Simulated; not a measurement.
# MnSe, r2SCAN: a self-consistent calculation at fixed positions

Program: an electronic-structure code (development build), plane waves with its own PAW datasets. The cell matches entry 9008676 of the Crystallography Open Database, at 1.020 times its volume per atom.

## Input

Lengths are in Å, energies in eV and positions fractional. Keys for the starting density, mixing and convergence are left out.

```yaml
crystal:
  lattice:
    - [0.0, 2.74176819, 2.74176819]
    - [2.74176819, 0.0, 2.74176819]
    - [2.74176819, 2.74176819, 0.0]
  atoms:
    - { symbol: Mn, position: [0.0, 0.0, 0.0] }
    - { symbol: Se, position: [0.5, 0.5, 0.5] }
kpoints:
  mp_grid: { grid: [6, 6, 6], shift: [0.0, 0.0, 0.0] }
magnetization:
  spin_polarized: false
scf:
  occupations: { method: gaussian, width: 0.0264 }
  lower_state_search: "off"
hamiltonian:
  pseudopotentials: { kind: paw }
  xc: r2scan
basis:
  ecutwfc: 500
```

## Result

- Free energy: -9380.1292 eV per cell, -4690.0646 eV per atom (its zero depends on the PAW datasets)
- Energy extrapolated to zero smearing: -9380.1259 eV per cell
- Valence electrons: 31
- k-points at the start of the run: 16
- Spin: not polarised

Electrons near each atom are the smooth valence density's integral over a sphere (radii in Å: Mn 1.40, Se 1.40). The spheres may overlap, only waves up to 11 Å⁻¹ are summed, and the values aren't ionic charges.

| Atom | Electrons |
|---|---|
| Mn 1 | 13.93 |
| Se 2 | 15.05 |

Long-wave Fourier components of the smooth valence density, as its integral over the cell times exp(-iG·r), in electrons:

| h k l | d, Å | Re | Im |
|---|---|---|---|
| 0 0 1 | 3.166 | -0.57 | 0.00 |
| 0 1 0 | 3.166 | -0.57 | 0.00 |
| 1 0 0 | 3.166 | -0.57 | 0.00 |
| 1 1 1 | 3.166 | -0.57 | 0.00 |
| 0 1 1 | 2.742 | 20.0 | 0.00 |
| 1 0 1 | 2.742 | 20.0 | 0.00 |
| 1 1 0 | 2.742 | 20.0 | 0.00 |
| 0 1 -1 | 1.939 | 14.9 | 0.00 |
| 1 0 -1 | 1.939 | 14.9 | 0.00 |
| 1 1 2 | 1.939 | 14.9 | 0.00 |
| 1 2 1 | 1.939 | 14.9 | 0.00 |
| 1 -1 0 | 1.939 | 14.9 | 0.00 |
| 2 1 1 | 1.939 | 14.9 | 0.00 |
| 0 1 2 | 1.653 | -0.22 | 0.00 |

This state isn't known to be the ground state.
